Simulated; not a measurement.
# Sb4Sn2S4, PBEsol with spin-orbit coupling: a self-consistent calculation at fixed positions

Program: an electronic-structure code (development build), plane waves with its own PAW datasets. The cell is a known structure type with other elements put in, at an estimated volume. It was generated, and needn't be a real material.

## Input

Lengths are in Å, energies in eV and positions fractional. Keys for the starting density, mixing and convergence are left out.

```yaml
crystal:
  lattice:
    - [0.0, 4.055084, 0.0]
    - [5.50545, -2.027542, 0.0]
    - [-0.048305, 2.027542, -11.570807]
  atoms:
    - { symbol: Sb, position: [0.9548, 0.7341, 0.8245] }
    - { symbol: Sb, position: [0.0452, 0.2659, 0.1755] }
    - { symbol: Sb, position: [0.8119, 0.2259, 0.6021] }
    - { symbol: Sb, position: [0.1881, 0.7741, 0.3979] }
    - { symbol: Sn, position: [0.3942, 0.7728, 0.9844] }
    - { symbol: Sn, position: [0.6058, 0.2272, 0.0156] }
    - { symbol: S, position: [0.2114, 0.1852, 0.7624] }
    - { symbol: S, position: [0.7886, 0.8148, 0.2376] }
    - { symbol: S, position: [0.5937, 0.779, 0.5916] }
    - { symbol: S, position: [0.4063, 0.221, 0.4084] }
kpoints:
  mp_grid: { grid: [5, 3, 2], shift: [0.0, 0.5, 0.5] }
magnetization:
  noncollinear: true
  spin_orbit: true
scf:
  occupations: { method: fermi_dirac, width: 0.0694 }
hamiltonian:
  pseudopotentials: { kind: paw_fr }
  xc: pbesol
basis:
  ecutwfc: 420
```

## Result

- Free energy: -41085.0093 eV per cell, -4108.5009 eV per atom (its zero depends on the PAW datasets)
- Energy extrapolated to zero smearing: -41084.9727 eV per cell
- Valence electrons: 112
- k-points at the start of the run: 15
- Spin: spinor wavefunctions, with every site's spin moment under 0.01 μB

Electrons near each atom are the smooth valence density's integral over a sphere (radii in Å: Sb 1.40, Sn 1.40, S 1.32). The spheres may overlap, only waves up to 11 Å⁻¹ are summed, and the values aren't ionic charges.

| Atom | Electrons |
|---|---|
| Sb 1 | 13.07 |
| Sb 2 | 13.07 |
| Sb 3 | 12.88 |
| Sb 4 | 12.88 |
| Sn 5 | 12.39 |
| Sn 6 | 12.39 |
| S 7 | 5.17 |
| S 8 | 5.17 |
| S 9 | 5.18 |
| S 10 | 5.18 |

Long-wave Fourier components of the smooth valence density, as its integral over the cell times exp(-iG·r), in electrons:

| h k l | d, Å | Re | Im |
|---|---|---|---|
| 0 0 1 | 11.571 | 7.96 | 0.00 |
| 0 0 2 | 5.785 | 9.66 | 0.00 |
| 0 1 0 | 5.505 | 9.93 | 0.00 |
| 0 1 -1 | 4.979 | 4.18 | 0.00 |
| 0 1 1 | 4.963 | -7.93 | 0.00 |
| 0 1 -2 | 3.997 | 36.1 | 0.00 |
| 0 1 2 | 3.980 | -30.7 | 0.00 |
| 0 0 3 | 3.857 | 4.62 | 0.00 |
| 1 0 0 | 3.756 | 8.44 | 0.00 |
| 1 -1 1 | 3.756 | 8.44 | 0.00 |
| 1 0 1 | 3.754 | -18.0 | 0.00 |
| 1 -1 0 | 3.754 | -18.0 | 0.00 |
| 1 0 -1 | 3.415 | 3.19 | 0.00 |
| 1 -1 2 | 3.415 | 3.20 | 0.00 |

This state isn't known to be the ground state.
